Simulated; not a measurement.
# B6BeHg, r2SCAN: a self-consistent calculation at fixed positions

Program: an electronic-structure code (development build), plane waves with its own PAW datasets. The cell is a known structure type with other elements put in, then strained and with its atoms displaced. It was generated, and needn't be a real material.

## Input

Lengths are in Å, energies in eV and positions fractional. Keys for the starting density, mixing and convergence are left out.

```yaml
crystal:
  lattice:
    - [4.462571, -0.030658, 0.026445]
    - [-2.257837, 3.890858, 0.017631]
    - [0.042222, -2.550648, 4.114546]
  atoms:
    - { symbol: B, position: [0.284039, 0.910534, 0.797921] }
    - { symbol: B, position: [0.953543, 0.192768, 0.792668] }
    - { symbol: B, position: [0.622902, 0.554705, 0.772037] }
    - { symbol: B, position: [0.796271, 0.107156, 0.219198] }
    - { symbol: B, position: [0.084667, 0.827479, 0.2383] }
    - { symbol: B, position: [0.341041, 0.382522, 0.20039] }
    - { symbol: Be, position: [0.023345, 0.006082, 0.983602] }
    - { symbol: Hg, position: [0.523856, 0.002158, 0.487147] }
kpoints:
  mp_grid: { grid: [5, 5, 4], shift: [0.0, 0.5, 0.0] }
magnetization:
  spin_polarized: false
scf:
  occupations: { method: cold, width: 0.0118 }
  lower_state_search: "off"
hamiltonian:
  pseudopotentials: { kind: paw }
  xc: r2scan
basis:
  ecutwfc: 500
```

## Result

- Free energy: -14837.2993 eV per cell, -1854.6624 eV per atom (its zero depends on the PAW datasets)
- Energy extrapolated to zero smearing: -14837.2994 eV per cell
- Valence electrons: 40
- k-points at the start of the run: 51
- Spin: not polarised

Electrons near each atom are the smooth valence density's integral over a sphere (radii in Å: B 1.15, Be 1.31, Hg 1.40). The spheres may overlap, only waves up to 11 Å⁻¹ are summed, and the values aren't ionic charges.

| Atom | Electrons |
|---|---|
| B 1 | 3.10 |
| B 2 | 2.92 |
| B 3 | 2.78 |
| B 4 | 3.34 |
| B 5 | 2.93 |
| B 6 | 3.05 |
| Be 7 | 5.13 |
| Hg 8 | 20.28 |

Long-wave Fourier components of the smooth valence density, as its integral over the cell times exp(-iG·r), in electrons:

| h k l | d, Å | Re | Im |
|---|---|---|---|
| 0 0 1 | 4.135 | -11.4 | -1.15 |
| 1 -1 0 | 3.709 | -11.7 | 1.96 |
| 1 0 0 | 3.691 | -11.9 | 1.29 |
| 0 1 -1 | 3.682 | -12.3 | 1.17 |
| 0 1 0 | 3.310 | 15.5 | -0.96 |
| 1 -1 1 | 3.299 | 15.0 | -0.80 |
| 1 0 -1 | 3.241 | 14.3 | -2.77 |
| 1 0 1 | 2.435 | 10.3 | -1.43 |
| 1 -1 -1 | 2.422 | 10.1 | -1.90 |
| 0 1 -2 | 2.402 | 10.0 | -2.02 |
| 1 -2 1 | 2.249 | 9.02 | -0.21 |
| 2 -1 0 | 2.231 | 7.01 | -2.09 |
| 1 1 -1 | 2.222 | 6.34 | -2.32 |
| 0 1 1 | 2.105 | -8.11 | -0.90 |

This state isn't known to be the ground state.
